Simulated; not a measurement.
# TlHgN3O6, a composed functional: a self-consistent calculation at fixed positions

Program: an electronic-structure code (development build), plane waves with its own PAW datasets. The cell is disordered. It was generated, and needn't be a real material.

## Input

Lengths are in Å, energies in eV and positions fractional. Keys for the starting density, mixing and convergence are left out.

```yaml
crystal:
  lattice:
    - [4.710766, -0.777535, 0.355106]
    - [0.020004, 5.772572, -0.03483]
    - [-0.002623, -0.170719, 6.017483]
  atoms:
    - { symbol: Tl, position: [0.000164, 0.21469, 0.990775] }
    - { symbol: Hg, position: [0.525887, 0.166915, 0.601922] }
    - { symbol: "N", position: [0.658985, 0.643502, 0.663754] }
    - { symbol: "N", position: [0.686309, 0.752208, 0.053225] }
    - { symbol: "N", position: [0.360147, 0.728326, 0.415152] }
    - { symbol: O, position: [0.919769, 0.618379, 0.314792] }
    - { symbol: O, position: [0.068666, 0.314369, 0.445438] }
    - { symbol: O, position: [0.086151, 0.686527, 0.864466] }
    - { symbol: O, position: [0.987324, 0.948714, 0.57063] }
    - { symbol: O, position: [0.449242, 0.041269, 0.169321] }
    - { symbol: O, position: [0.488511, 0.421743, 0.220946] }
kpoints:
  mp_grid: { grid: [4, 3, 3], shift: [0.0, 0.0, 0.5] }
magnetization:
  spin_polarized: false
scf:
  occupations: { method: fermi_dirac }
  lower_state_search: "off"
hamiltonian:
  pseudopotentials: { kind: paw }
  xc: { exchange: { pbe: 0.54, slater: 0.46 }, correlation: pbe }
basis:
  ecutwfc: 420
```

## Result

- Free energy: -29337.0731 eV per cell, -2667.0066 eV per atom (its zero depends on the PAW datasets)
- Energy extrapolated to zero smearing: -29336.8993 eV per cell
- Valence electrons: 84
- k-points at the start of the run: 19
- Spin: not polarised

Electrons near each atom are the smooth valence density's integral over a sphere (radii in Å: Tl 1.40, Hg 1.40, N 1.02, O 0.95). The spheres may overlap, only waves up to 11 Å⁻¹ are summed, and the values aren't ionic charges.

| Atom | Electrons |
|---|---|
| Tl 1 | 10.98 |
| Hg 2 | 18.22 |
| N 3 | 3.99 |
| N 4 | 3.98 |
| N 5 | 3.97 |
| O 6 | 5.08 |
| O 7 | 5.16 |
| O 8 | 5.12 |
| O 9 | 5.14 |
| O 10 | 5.18 |
| O 11 | 5.13 |

Long-wave Fourier components of the smooth valence density, as its integral over the cell times exp(-iG·r), in electrons:

| h k l | d, Å | Re | Im |
|---|---|---|---|
| 0 0 1 | 6.000 | -10.2 | 0.49 |
| 0 1 0 | 5.697 | 5.01 | -11.6 |
| 1 0 0 | 4.714 | -3.74 | 2.61 |
| 0 1 -1 | 4.178 | -6.00 | -3.20 |
| 0 1 1 | 4.086 | -0.20 | 11.8 |
| 1 -1 0 | 3.950 | -3.18 | -7.70 |
| 1 0 1 | 3.847 | 8.24 | 0.74 |
| 1 0 -1 | 3.580 | 13.3 | -0.35 |
| 1 -1 1 | 3.423 | 8.54 | 8.02 |
| 1 1 0 | 3.380 | -8.06 | 5.42 |
| 1 -1 -1 | 3.188 | 0.61 | 12.0 |
| 0 0 2 | 3.000 | 9.05 | -11.5 |
| 1 1 1 | 2.996 | -6.48 | -6.92 |
| 1 1 -1 | 2.896 | 7.57 | -13.3 |

This state isn't known to be the ground state.
